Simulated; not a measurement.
# Na2Eu2As2S8, PBE: a self-consistent calculation at fixed positions

Program: an electronic-structure code (development build), plane waves with its own PAW datasets. The cell is strained, with displaced atoms. It was generated, and needn't be a real material.

## Input

Lengths are in Å, energies in eV and positions fractional. Keys for the starting density, mixing and convergence are left out.

```yaml
crystal:
  lattice:
    - [-10.318267, 0.180346, -0.285179]
    - [0.186301, -4.994681, 3.56044]
    - [0.006614, 4.993265, 3.558354]
  atoms:
    - { symbol: Na, position: [0.748181, 0.767392, 0.405828] }
    - { symbol: Na, position: [0.247888, 0.412103, 0.782877] }
    - { symbol: Eu, position: [0.495648, 0.027879, 0.02947] }
    - { symbol: Eu, position: [0.000524, 0.041436, 0.035472] }
    - { symbol: As, position: [0.245943, 0.776229, 0.348801] }
    - { symbol: As, position: [0.746508, 0.353086, 0.777032] }
    - { symbol: S, position: [0.429357, 0.611667, 0.193163] }
    - { symbol: S, position: [0.562575, 0.162074, 0.601785] }
    - { symbol: S, position: [0.072084, 0.58729, 0.165686] }
    - { symbol: S, position: [0.935379, 0.174201, 0.613549] }
    - { symbol: S, position: [0.246298, 0.864257, 0.740117] }
    - { symbol: S, position: [0.750904, 0.736703, 0.865602] }
    - { symbol: S, position: [0.743537, 0.303495, 0.129079] }
    - { symbol: S, position: [0.257032, 0.133863, 0.316037] }
kpoints:
  mp_grid: { grid: [2, 3, 3], shift: [0.0, 0.0, 0.0] }
magnetization:
  spin_polarized: false
scf:
  occupations: { method: fermi_dirac }
  lower_state_search: "off"
hamiltonian:
  pseudopotentials: { kind: paw }
  xc: pbe
basis:
  ecutwfc: 420
```

## Result

- Free energy: -37433.9440 eV per cell, -2673.8531 eV per atom (its zero depends on the PAW datasets)
- Energy extrapolated to zero smearing: -37433.0194 eV per cell
- Valence electrons: 130
- k-points at the start of the run: 10
- Spin: not polarised

Electrons near each atom are the smooth valence density's integral over a sphere (radii in Å: Na 1.40, Eu 1.40, As 1.40, S 1.32). The spheres may overlap, only waves up to 11 Å⁻¹ are summed, and the values aren't ionic charges.

| Atom | Electrons |
|---|---|
| Na 1 | 8.21 |
| Na 2 | 8.22 |
| Eu 3 | 14.61 |
| Eu 4 | 14.59 |
| As 5 | 14.37 |
| As 6 | 14.26 |
| S 7 | 5.27 |
| S 8 | 5.28 |
| S 9 | 5.34 |
| S 10 | 5.22 |
| S 11 | 5.30 |
| S 12 | 5.32 |
| S 13 | 5.32 |
| S 14 | 5.31 |

Long-wave Fourier components of the smooth valence density, as its integral over the cell times exp(-iG·r), in electrons:

| h k l | d, Å | Re | Im |
|---|---|---|---|
| 1 0 0 | 10.302 | -0.29 | -0.97 |
| 0 0 1 | 5.795 | 17.8 | -2.12 |
| 0 1 0 | 5.789 | 16.9 | -2.32 |
| 1 -1 0 | 5.193 | -16.7 | -4.63 |
| 2 0 0 | 5.151 | -20.3 | -1.03 |
| 1 0 -1 | 5.103 | 16.8 | 4.64 |
| 1 0 1 | 5.000 | -15.6 | 4.87 |
| 0 1 -1 | 4.992 | -12.4 | -1.24 |
| 1 1 0 | 4.912 | 14.7 | -6.34 |
| 1 -1 1 | 4.556 | 0.80 | 1.02 |
| 1 1 -1 | 4.431 | -0.95 | -0.40 |
| 2 -1 0 | 3.979 | 28.5 | 14.1 |
| 2 0 -1 | 3.897 | 26.1 | 11.3 |
| 2 0 1 | 3.805 | 26.6 | -10.8 |

This state isn't known to be the ground state.
